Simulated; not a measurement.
# As3I3Sr6, PBE: a self-consistent calculation at fixed positions

Program: an electronic-structure code (development build), plane waves with its own PAW datasets. The cell is a slab in vacuum. It was generated, and needn't be a real material.

## Input

Lengths are in Å, energies in eV and positions fractional. Keys for the starting density, mixing and convergence are left out.

```yaml
crystal:
  lattice:
    - [7.869913, 0.0, 0.0]
    - [-0.007751, 4.406583, 0.0]
    - [0.0, 0.0, 26.18509755]
  atoms:
    - { symbol: As, position: [0.500064, 0.629912, 0.32191129] }
    - { symbol: As, position: [0.750446, 0.093524, 0.46569915] }
    - { symbol: As, position: [0.888298, 0.697737, 0.60087963] }
    - { symbol: I, position: [0.019418, 0.096554, 0.31948096] }
    - { symbol: I, position: [0.230368, 0.614993, 0.46757377] }
    - { symbol: I, position: [0.399671, 0.092168, 0.60079964] }
    - { symbol: Sr, position: [0.819529, 0.573735, 0.39344238] }
    - { symbol: Sr, position: [0.01012, 0.152187, 0.54060705] }
    - { symbol: Sr, position: [0.189287, 0.633339, 0.68051904] }
    - { symbol: Sr, position: [0.435067, 0.123835, 0.38546236] }
    - { symbol: Sr, position: [0.59384, 0.694796, 0.53315775] }
    - { symbol: Sr, position: [0.788251, 0.057649, 0.66125635] }
kpoints:
  mp_grid: { grid: [3, 4, 1], shift: [0.5, 0.0, 0.0] }
magnetization:
  spin_polarized: false
scf:
  occupations: { method: fermi_dirac }
hamiltonian:
  pseudopotentials: { kind: paw }
  xc: pbe
basis:
  ecutwfc: 420
```

## Result

- Free energy: -58380.8518 eV per cell, -4865.0710 eV per atom (its zero depends on the PAW datasets)
- Energy extrapolated to zero smearing: -58380.7082 eV per cell
- Valence electrons: 156
- k-points at the start of the run: 7
- Spin: not polarised

Electrons near each atom are the smooth valence density's integral over a sphere (radii in Å: As 1.40, I 1.40, Sr 1.40). The spheres may overlap, only waves up to 11 Å⁻¹ are summed, and the values aren't ionic charges.

| Atom | Electrons |
|---|---|
| As 1 | 13.86 |
| As 2 | 14.22 |
| As 3 | 14.45 |
| I 4 | 15.09 |
| I 5 | 15.16 |
| I 6 | 15.20 |
| Sr 7 | 8.07 |
| Sr 8 | 8.17 |
| Sr 9 | 7.97 |
| Sr 10 | 8.11 |
| Sr 11 | 8.17 |
| Sr 12 | 8.27 |

Long-wave Fourier components of the smooth valence density, as its integral over the cell times exp(-iG·r), in electrons:

| h k l | d, Å | Re | Im |
|---|---|---|---|
| 0 0 1 | 26.185 | -114 | -7.47 |
| 0 0 2 | 13.092 | 28.2 | 1.52 |
| 0 0 3 | 8.728 | 26.9 | 12.7 |
| 1 0 0 | 7.870 | 4.25 | 5.92 |
| 1 0 1 | 7.537 | -1.62 | -1.22 |
| 1 0 -1 | 7.537 | -1.67 | -12.2 |
| 1 0 2 | 6.745 | -1.53 | 0.06 |
| 1 0 -2 | 6.745 | -2.68 | 13.0 |
| 0 0 4 | 6.546 | -21.9 | -16.1 |
| 1 0 3 | 5.845 | -0.03 | 0.48 |
| 1 0 -3 | 5.845 | 1.69 | -4.43 |
| 0 0 5 | 5.237 | -8.54 | -1.02 |
| 1 0 4 | 5.033 | 4.67 | -1.80 |
| 1 0 -4 | 5.033 | 4.66 | -7.49 |

This state isn't known to be the ground state.
